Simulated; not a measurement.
# NiTiSb, a composed functional: a self-consistent calculation at fixed positions

Program: an electronic-structure code (development build), plane waves with its own PAW datasets. The cell is a slab in vacuum. It was generated, and needn't be a real material.

## Input

Lengths are in Å, energies in eV and positions fractional. Keys for the starting density, mixing and convergence are left out.

```yaml
crystal:
  lattice:
    - [4.159047, 0.0, 0.0]
    - [1.938002, -3.554316, 0.0]
    - [0.0, 0.0, 13.09463]
  atoms:
    - { symbol: Ni, position: [0.182413, 0.157035, 0.132288] }
    - { symbol: Ti, position: [0.525177, 0.488886, 0.196773] }
    - { symbol: Sb, position: [0.834569, 0.821967, 0.065601] }
kpoints:
  mp_grid: { grid: [5, 5, 1], shift: [0.0, 0.0, 0.0] }
magnetization:
  spin_polarized: false
scf:
  occupations: { method: fermi_dirac }
  lower_state_search: "off"
hamiltonian:
  pseudopotentials: { kind: paw }
  xc: { exchange: pbe, correlation: lda }
basis:
  ecutwfc: 420
```

## Result

- Free energy: -14935.2957 eV per cell, -4978.4319 eV per atom (its zero depends on the PAW datasets)
- Energy extrapolated to zero smearing: -14935.2365 eV per cell
- Valence electrons: 45
- k-points at the start of the run: 13
- Spin: not polarised

Electrons near each atom are the smooth valence density's integral over a sphere (radii in Å: Ni 1.38, Ti 1.40, Sb 1.40). The spheres may overlap, only waves up to 11 Å⁻¹ are summed, and the values aren't ionic charges.

| Atom | Electrons |
|---|---|
| Ni 1 | 17.88 |
| Ti 2 | 10.76 |
| Sb 3 | 13.27 |

Long-wave Fourier components of the smooth valence density, as its integral over the cell times exp(-iG·r), in electrons:

| h k l | d, Å | Re | Im |
|---|---|---|---|
| 0 0 1 | 13.095 | 29.1 | -29.8 |
| 0 0 2 | 6.547 | -0.87 | -33.1 |
| 0 0 3 | 4.365 | -16.7 | -15.3 |
| 1 0 0 | 3.651 | 3.22 | -3.39 |
| 0 1 0 | 3.554 | 4.47 | -3.77 |
| 1 1 0 | 3.527 | -5.38 | -4.78 |
| 1 0 1 | 3.517 | 0.80 | 0.38 |
| 1 0 -1 | 3.517 | 11.2 | -1.59 |
| 0 1 1 | 3.430 | 0.71 | -0.40 |
| 0 1 -1 | 3.430 | 12.6 | 0.02 |
| 1 1 1 | 3.406 | -14.0 | -0.48 |
| 1 1 -1 | 3.406 | -1.04 | -1.47 |
| 0 0 4 | 3.274 | -13.0 | 0.98 |
| 1 0 2 | 3.189 | 2.44 | 1.30 |

This state isn't known to be the ground state.
